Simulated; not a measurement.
# Rh8Ge4, r2SCAN with spin-orbit coupling: a self-consistent calculation at fixed positions

Program: an electronic-structure code (development build), plane waves with its own PAW datasets. The cell is a known structure type with other elements put in, at an estimated volume. It was generated, and needn't be a real material.

## Input

Lengths are in Å, energies in eV and positions fractional. Keys for the starting density, mixing and convergence are left out.

```yaml
crystal:
  lattice:
    - [5.930429, 0.0, 0.0]
    - [0.0, 4.354817, 0.0]
    - [0.0, 0.0, 8.140662]
  atoms:
    - { symbol: Rh, position: [0.167, 0.25, 0.577] }
    - { symbol: Rh, position: [0.333, 0.75, 0.077] }
    - { symbol: Rh, position: [0.667, 0.25, 0.923] }
    - { symbol: Rh, position: [0.833, 0.75, 0.423] }
    - { symbol: Rh, position: [0.026, 0.25, 0.2] }
    - { symbol: Rh, position: [0.474, 0.75, 0.7] }
    - { symbol: Rh, position: [0.526, 0.25, 0.3] }
    - { symbol: Rh, position: [0.974, 0.75, 0.8] }
    - { symbol: Ge, position: [0.73, 0.25, 0.6] }
    - { symbol: Ge, position: [0.77, 0.75, 0.1] }
    - { symbol: Ge, position: [0.23, 0.25, 0.9] }
    - { symbol: Ge, position: [0.27, 0.75, 0.4] }
kpoints:
  mp_grid: { grid: [3, 4, 3], shift: [0.0, 0.0, 0.0] }
magnetization:
  noncollinear: true
  spin_orbit: true
scf:
  occupations: { method: fermi_dirac, width: 0.0642 }
hamiltonian:
  pseudopotentials: { kind: paw_fr }
  xc: r2scan
basis:
  ecutwfc: 500
```

## Result

- Free energy: -68468.6235 eV per cell, -5705.7186 eV per atom (its zero depends on the PAW datasets)
- Energy extrapolated to zero smearing: -68468.5339 eV per cell
- Valence electrons: 192
- k-points at the start of the run: 12
- Spin: spinor wavefunctions, with every site's spin moment under 0.01 μB

Electrons near each atom are the smooth valence density's integral over a sphere (radii in Å: Rh 1.40, Ge 1.40). The spheres may overlap, only waves up to 11 Å⁻¹ are summed, and the values aren't ionic charges.

| Atom | Electrons |
|---|---|
| Rh 1 | 16.10 |
| Rh 2 | 16.10 |
| Rh 3 | 16.10 |
| Rh 4 | 16.10 |
| Rh 5 | 15.95 |
| Rh 6 | 15.95 |
| Rh 7 | 15.95 |
| Rh 8 | 15.95 |
| Ge 9 | 12.87 |
| Ge 10 | 12.87 |
| Ge 11 | 12.87 |
| Ge 12 | 12.87 |

Long-wave Fourier components of the smooth valence density, as its integral over the cell times exp(-iG·r), in electrons:

| h k l | d, Å | Re | Im |
|---|---|---|---|
| 1 0 1 | 4.793 | -2.87 | 0.00 |
| 1 0 -1 | 4.793 | -2.87 | 0.00 |
| 0 0 2 | 4.070 | 1.17 | 0.00 |
| 0 1 1 | 3.840 | 0.94 | 0.00 |
| 0 1 -1 | 3.840 | -0.94 | 0.00 |
| 1 0 2 | 3.356 | 0.72 | 0.00 |
| 1 0 -2 | 3.356 | -0.72 | 0.00 |
| 1 1 1 | 3.223 | 0.35 | 0.00 |
| 1 1 -1 | 3.223 | 0.35 | 0.00 |
| 1 -1 1 | 3.223 | -0.35 | 0.00 |
| 1 -1 -1 | 3.223 | -0.35 | 0.00 |
| 2 0 0 | 2.965 | -18.1 | 0.00 |
| 2 0 1 | 2.786 | 9.31 | 0.00 |
| 2 0 -1 | 2.786 | -9.31 | 0.00 |

A later search on this cell and these settings reached a lower state, so the state above isn't the ground state.
